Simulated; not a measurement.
# Fe2K2S4, r2SCAN +U: a self-consistent calculation at fixed positions

Program: an electronic-structure code (development build), plane waves with its own PAW datasets. The cell matches entry 1008340 of the Crystallography Open Database, at 0.986 times its volume per atom.

## Input

Lengths are in Å, energies in eV and positions fractional. Keys for the starting density, mixing and convergence are left out.

```yaml
crystal:
  lattice:
    - [3.49742448, 5.57408247, 0.0]
    - [3.49742448, -5.57408247, 0.0]
    - [2.12114714, 0.0, -4.92524753]
  atoms:
    - { symbol: Fe, position: [0.999, 0.001, 0.75] }
    - { symbol: Fe, position: [0.001, 0.999, 0.25] }
    - { symbol: K, position: [0.35, 0.65, 0.75] }
    - { symbol: K, position: [0.65, 0.35, 0.25] }
    - { symbol: S, position: [0.313, 0.083, 0.878] }
    - { symbol: S, position: [0.917, 0.687, 0.622] }
    - { symbol: S, position: [0.687, 0.917, 0.122] }
    - { symbol: S, position: [0.083, 0.313, 0.378] }
kpoints:
  mp_grid: { grid: [3, 3, 4], shift: [0.0, 0.0, 0.0] }
magnetization:
  spin_polarized: true
scf:
  occupations: { method: fermi_dirac }
hamiltonian:
  pseudopotentials: { kind: paw }
  xc: r2scan
  hubbard:
    projectors: all-electron-ortho-atomic
    sites: [{ species: Fe, l: d, u_eff: 6.97 }]
basis:
  ecutwfc: 500
```

## Result

- Free energy: -15681.4343 eV per cell, -1960.1793 eV per atom (its zero depends on the PAW datasets)
- Energy extrapolated to zero smearing: -15681.4339 eV per cell
- Valence electrons: 74
- k-points at the start of the run: 19 (the crystal's symmetry wasn't imposed)
- Spin: collinear
- Total spin moment of the cell: about 0.0 μB

Electrons near each atom are the smooth valence density's integral over a sphere (radii in Å: Fe 1.40, K 1.40, S 1.32). The spheres may overlap, only waves up to 11 Å⁻¹ are summed, and the values aren't ionic charges. The spin moments are the program's own, from other spheres that don't overlap.

| Atom | Electrons | Spin moment, μB |
|---|---|---|
| Fe 1 | 15.70 | 3.69 |
| Fe 2 | 15.70 | -3.69 |
| K 3 | 7.83 | 0.00 |
| K 4 | 7.83 | 0.00 |
| S 5 | 5.46 | 0.06 |
| S 6 | 5.46 | 0.06 |
| S 7 | 5.46 | -0.06 |
| S 8 | 5.46 | -0.06 |

Long-wave Fourier components of the smooth valence density, as its integral over the cell times exp(-iG·r), in electrons:

| h k l | d, Å | Re | Im |
|---|---|---|---|
| 1 -1 0 | 5.574 | 26.1 | 0.00 |
| 0 1 0 | 5.566 | 24.3 | 0.00 |
| 1 0 0 | 5.566 | 24.3 | 0.00 |
| 0 1 1 | 4.541 | -5.34 | 0.00 |
| 1 0 1 | 4.541 | 5.34 | 0.00 |
| 1 -1 1 | 3.691 | -1.68 | 0.00 |
| 1 -1 -1 | 3.691 | 1.68 | 0.00 |
| 1 -2 0 | 3.217 | 31.1 | 0.00 |
| 2 -1 0 | 3.217 | 31.1 | 0.00 |
| 1 1 0 | 3.212 | 24.7 | 0.00 |
| 0 1 -1 | 3.186 | 15.5 | 0.00 |
| 1 0 -1 | 3.186 | -15.5 | 0.00 |
| 1 -2 -1 | 2.977 | 1.30 | 0.00 |
| 2 -1 1 | 2.977 | -1.30 | 0.00 |

This state isn't known to be the ground state.
